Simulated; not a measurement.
# VSbFe, HSE06: a self-consistent calculation at fixed positions

Program: an electronic-structure code (development build), plane waves with its own PAW datasets. The cell is a known structure type with other elements put in, at an estimated volume. It was generated, and needn't be a real material.

## Input

Lengths are in Å, energies in eV and positions fractional. Keys for the starting density, mixing and convergence are left out.

```yaml
crystal:
  lattice:
    - [0.0, 2.9307447, 2.9307447]
    - [2.9307447, 0.0, 2.9307447]
    - [2.9307447, 2.9307447, 0.0]
  atoms:
    - { symbol: V, position: [0.5, 0.5, 0.5], spin: 2.0 }
    - { symbol: Sb, position: [0.0, 0.0, 0.0] }
    - { symbol: Fe, position: [0.25, 0.25, 0.25], spin: 4.0 }
kpoints:
  mp_grid: { grid: [5, 5, 5], shift: [0, 0, 0] }
magnetization:
  spin_polarized: true
scf:
  occupations: { method: fermi_dirac, width: 0.0593 }
hamiltonian:
  pseudopotentials: { kind: paw }
  xc: hse06
basis:
  ecutwfc: 420
```

## Result

- Free energy: -13879.0849 eV per cell, -4626.3616 eV per atom (its zero depends on the PAW datasets)
- Energy extrapolated to zero smearing: -13879.0827 eV per cell
- Valence electrons: 44
- k-points at the start of the run: 10
- Spin: collinear
- Total spin moment of the cell: about -0.1 μB

Electrons near each atom are the smooth valence density's integral over a sphere (radii in Å: V 1.40, Sb 1.40, Fe 1.40). The spheres may overlap, only waves up to 11 Å⁻¹ are summed, and the values aren't ionic charges. The spin moments are the program's own, from other spheres that don't overlap.

| Atom | Electrons | Spin moment, μB |
|---|---|---|
| V 1 | 12.20 | -2.18 |
| Sb 2 | 13.50 | 0.04 |
| Fe 3 | 16.14 | 2.54 |

Long-wave Fourier components of the smooth valence density, as its integral over the cell times exp(-iG·r), in electrons:

| h k l | d, Å | Re | Im |
|---|---|---|---|
| 0 0 1 | 3.384 | 0.74 | -12.2 |
| 0 1 0 | 3.384 | 0.72 | -12.2 |
| 1 0 0 | 3.384 | 0.74 | -12.2 |
| 1 1 1 | 3.384 | 0.74 | 12.2 |
| 0 1 1 | 2.931 | 5.59 | 0.01 |
| 1 0 1 | 2.931 | 5.59 | -0.01 |
| 1 1 0 | 2.931 | 5.59 | 0.01 |
| 1 2 1 | 2.072 | 20.7 | 0.01 |
| 2 1 1 | 2.072 | 20.7 | 0.00 |
| 0 1 -1 | 2.072 | 20.7 | 0.01 |
| 1 0 -1 | 2.072 | 20.7 | 0.00 |
| 1 1 2 | 2.072 | 20.7 | 0.00 |
| 1 -1 0 | 2.072 | 20.7 | -0.01 |
| 0 1 2 | 1.767 | 0.08 | 7.31 |

This state isn't known to be the ground state.
